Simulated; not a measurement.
# OsB, r2SCAN: a self-consistent calculation at fixed positions

Program: an electronic-structure code (development build), plane waves with its own PAW datasets. The system is an isolated atom, molecule or cluster in a periodic box.

## Input

Lengths are in Å, energies in eV and positions fractional. Keys for the starting density, mixing and convergence are left out.

```yaml
crystal:
  lattice:
    - [11.042105, 0.0, 0.0]
    - [0.0, 10.301588, 0.0]
    - [0.0, 0.0, 13.781542]
  atoms:
    - { symbol: Os, position: [0.477903, 0.014225, 0.558555] }
    - { symbol: B, position: [0.695988, 0.037649, 0.426913] }
kpoints:
  mp_grid: { grid: [1, 1, 1], shift: [0.0, 0.0, 0.0] }
magnetization:
  spin_polarized: false
scf:
  occupations: { method: fermi_dirac, width: 0.0842 }
  lower_state_search: "off"
hamiltonian:
  pseudopotentials: { kind: paw }
  xc: r2scan
basis:
  ecutwfc: 500
```

## Result

- Free energy: -11538.6853 eV per cell, -5769.3426 eV per atom (its zero depends on the PAW datasets)
- Energy extrapolated to zero smearing: -11538.5865 eV per cell
- Valence electrons: 19
- k-points at the start of the run: 1
- Spin: not polarised

Electrons near each atom are the smooth valence density's integral over a sphere (radii in Å: Os 1.40, B 1.15). The spheres may overlap, only waves up to 11 Å⁻¹ are summed, and the values aren't ionic charges.

| Atom | Electrons |
|---|---|
| Os 1 | 14.13 |
| B 2 | 1.80 |

Long-wave Fourier components of the smooth valence density, as its integral over the cell times exp(-iG·r), in electrons:

| h k l | d, Å | Re | Im |
|---|---|---|---|
| 0 0 1 | 13.781 | -17.0 | 4.35 |
| 1 0 0 | 11.042 | -16.1 | 0.46 |
| 0 1 0 | 10.302 | 17.7 | -1.99 |
| 1 0 1 | 8.617 | 16.3 | -5.19 |
| 1 0 -1 | 8.617 | 12.7 | 4.61 |
| 0 1 1 | 8.251 | -15.7 | 5.91 |
| 0 1 -1 | 8.251 | -16.1 | -2.38 |
| 1 1 0 | 7.532 | -14.7 | 1.80 |
| 1 -1 0 | 7.532 | -15.5 | -1.15 |
| 0 0 2 | 6.891 | 12.0 | -7.58 |
| 1 1 1 | 6.610 | 14.6 | -6.44 |
| 1 1 -1 | 6.610 | 12.1 | 3.43 |
| 1 -1 1 | 6.610 | 16.0 | -3.19 |
| 1 -1 -1 | 6.610 | 11.9 | 5.50 |

This state isn't known to be the ground state.
